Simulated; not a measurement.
# Pr2Pb6, PBE: a self-consistent calculation at fixed positions

Program: an electronic-structure code (development build), plane waves with its own PAW datasets. The cell is a known structure type with other elements put in, at an estimated volume. It was generated, and needn't be a real material.

## Input

Lengths are in Å, energies in eV and positions fractional. Keys for the starting density, mixing and convergence are left out.

```yaml
crystal:
  lattice:
    - [5.02466941, 5.02466941, 0.0]
    - [0.0, 5.02466941, 5.02466941]
    - [5.02466941, 0.0, 5.02466941]
  atoms:
    - { symbol: Pr, position: [0.0, 0.0, 0.0], spin: 2.0 }
    - { symbol: Pr, position: [0.5, 0.5, 0.5], spin: -2.0 }
    - { symbol: Pb, position: [0.0, 0.5, 0.0] }
    - { symbol: Pb, position: [0.5, 0.0, 0.5] }
    - { symbol: Pb, position: [0.0, 0.0, 0.5] }
    - { symbol: Pb, position: [0.5, 0.5, 0.0] }
    - { symbol: Pb, position: [0.0, 0.5, 0.5] }
    - { symbol: Pb, position: [0.5, 0.0, 0.0] }
kpoints:
  mp_grid: { grid: [3, 3, 3], shift: [0.0, 0.0, 0.0] }
magnetization:
  spin_polarized: true
scf:
  occupations: { method: fermi_dirac }
hamiltonian:
  pseudopotentials: { kind: paw }
  xc: pbe
basis:
  ecutwfc: 420
```

## Result

- Free energy: -85311.2233 eV per cell, -10663.9029 eV per atom (its zero depends on the PAW datasets)
- Energy extrapolated to zero smearing: -85311.0415 eV per cell
- Valence electrons: 110
- k-points at the start of the run: 14 (the crystal's symmetry wasn't imposed)
- Spin: collinear
- Total spin moment of the cell: about 0.0 μB

Electrons near each atom are the smooth valence density's integral over a sphere (radii in Å: Pr 1.40, Pb 1.40). The spheres may overlap, only waves up to 11 Å⁻¹ are summed, and the values aren't ionic charges. The spin moments are the program's own, from other spheres that don't overlap.

| Atom | Electrons | Spin moment, μB |
|---|---|---|
| Pr 1 | 10.41 | 2.35 |
| Pr 2 | 10.41 | -2.35 |
| Pb 3 | 12.00 | 0.00 |
| Pb 4 | 12.00 | 0.00 |
| Pb 5 | 12.00 | 0.00 |
| Pb 6 | 12.00 | 0.00 |
| Pb 7 | 12.00 | 0.00 |
| Pb 8 | 12.00 | 0.00 |

Long-wave Fourier components of the smooth valence density, as its integral over the cell times exp(-iG·r), in electrons:

| h k l | d, Å | Re | Im |
|---|---|---|---|
| 0 1 1 | 5.025 | -3.29 | 0.00 |
| 1 0 1 | 5.025 | -3.29 | 0.00 |
| 1 1 0 | 5.025 | -3.29 | 0.00 |
| 0 1 -1 | 3.553 | -3.79 | 0.00 |
| 1 0 -1 | 3.553 | -3.79 | 0.00 |
| 1 1 2 | 3.553 | -3.79 | 0.00 |
| 1 2 1 | 3.553 | -3.79 | 0.00 |
| 1 -1 0 | 3.553 | -3.79 | 0.00 |
| 2 1 1 | 3.553 | -3.79 | 0.00 |
| 0 0 2 | 2.901 | 53.9 | 0.00 |
| 0 2 0 | 2.901 | 53.9 | 0.00 |
| 2 0 0 | 2.901 | 53.9 | 0.00 |
| 2 2 2 | 2.901 | 53.9 | 0.00 |
| 0 2 2 | 2.512 | 44.7 | 0.00 |

This state isn't known to be the ground state. An open f shell has many self-consistent states, and a run often ends in a higher one.
